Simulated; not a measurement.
# P12La6SrMg, a composed functional: a self-consistent calculation at fixed positions

Program: an electronic-structure code (development build), plane waves with its own PAW datasets. The cell is a stack of two films. It was generated, and needn't be a real material.

## Input

Lengths are in Å, energies in eV and positions fractional. Keys for the starting density, mixing and convergence are left out.

```yaml
crystal:
  lattice:
    - [3.867477, -0.023324, -0.045162]
    - [-0.023324, 3.870317, 0.025096]
    - [-0.339517, 0.188669, 29.184793]
  atoms:
    - { symbol: P, position: [0.950972, 0.603726, 0.134125] }
    - { symbol: P, position: [0.861091, 0.704766, 0.422786] }
    - { symbol: P, position: [0.847138, 0.657161, 0.705115] }
    - { symbol: P, position: [0.373893, 0.120754, 0.055966] }
    - { symbol: P, position: [0.460382, 0.066584, 0.336502] }
    - { symbol: P, position: [0.430392, 0.026558, 0.623099] }
    - { symbol: La, position: [0.853174, 0.646158, 0.038632] }
    - { symbol: La, position: [0.936771, 0.70681, 0.313949] }
    - { symbol: La, position: [0.964215, 0.640196, 0.596016] }
    - { symbol: La, position: [0.424393, 0.134004, 0.148711] }
    - { symbol: La, position: [0.402839, 0.209556, 0.445524] }
    - { symbol: La, position: [0.344471, 0.093838, 0.715451] }
    - { symbol: P, position: [0.464933, 0.705391, 0.239014] }
    - { symbol: P, position: [0.329313, 0.560415, 0.529327] }
    - { symbol: P, position: [0.436686, 0.570353, 0.795715] }
    - { symbol: P, position: [0.92513, 0.194446, 0.240105] }
    - { symbol: P, position: [0.841167, 0.159981, 0.511944] }
    - { symbol: P, position: [0.932708, 0.214826, 0.784155] }
    - { symbol: Sr, position: [0.11743, 0.254059, 0.899007] }
    - { symbol: Mg, position: [0.58747, 0.801892, 0.955985] }
kpoints:
  mp_grid: { grid: [5, 5, 1], shift: [0.5, 0.5, 0.0] }
magnetization:
  spin_polarized: false
scf:
  occupations: { method: fermi_dirac, width: 0.0813 }
  lower_state_search: "off"
hamiltonian:
  pseudopotentials: { kind: paw }
  xc:
    exchange: { pbe: { weight: 1.0, kappa: 0.519, mu: 0.263 } }
    correlation: pbe
basis:
  ecutwfc: 420
```

## Result

- Free energy: -52278.3659 eV per cell, -2613.9183 eV per atom (its zero depends on the PAW datasets)
- Energy extrapolated to zero smearing: -52278.2097 eV per cell
- Valence electrons: 146
- k-points at the start of the run: 13
- Spin: not polarised

Electrons near each atom are the smooth valence density's integral over a sphere (radii in Å: P 1.39, La 1.40, Sr 1.40, Mg 1.40). The spheres may overlap, only waves up to 11 Å⁻¹ are summed, and the values aren't ionic charges.

| Atom | Electrons |
|---|---|
| P 1 | 4.69 |
| P 2 | 4.52 |
| P 3 | 4.63 |
| P 4 | 4.72 |
| P 5 | 4.67 |
| P 6 | 4.72 |
| La 7 | 8.48 |
| La 8 | 8.61 |
| La 9 | 8.61 |
| La 10 | 8.45 |
| La 11 | 8.53 |
| La 12 | 8.62 |
| P 13 | 4.33 |
| P 14 | 4.60 |
| P 15 | 4.37 |
| P 16 | 4.32 |
| P 17 | 4.51 |
| P 18 | 4.49 |
| Sr 19 | 8.07 |
| Mg 20 | 9.06 |

Long-wave Fourier components of the smooth valence density, as its integral over the cell times exp(-iG·r), in electrons:

| h k l | d, Å | Re | Im |
|---|---|---|---|
| 0 0 1 | 29.177 | -1.86 | -2.41 |
| 0 0 2 | 14.588 | 3.39 | -6.83 |
| 0 0 3 | 9.726 | 6.83 | -2.87 |
| 0 0 4 | 7.294 | 5.23 | 3.26 |
| 0 0 5 | 5.835 | -7.43 | 7.34 |
| 0 0 6 | 4.863 | -8.66 | 9.37 |
| 0 0 7 | 4.168 | 7.56 | -15.6 |
| 0 1 0 | 3.870 | 3.91 | 3.64 |
| 1 0 0 | 3.866 | -2.28 | -0.60 |
| 1 0 -1 | 3.845 | -8.53 | 2.60 |
| 0 1 1 | 3.843 | 4.58 | 1.99 |
| 0 1 -1 | 3.830 | -2.26 | 3.43 |
| 1 0 1 | 3.821 | 1.53 | 3.96 |
| 1 0 -2 | 3.759 | -1.89 | 4.84 |

This state isn't known to be the ground state.
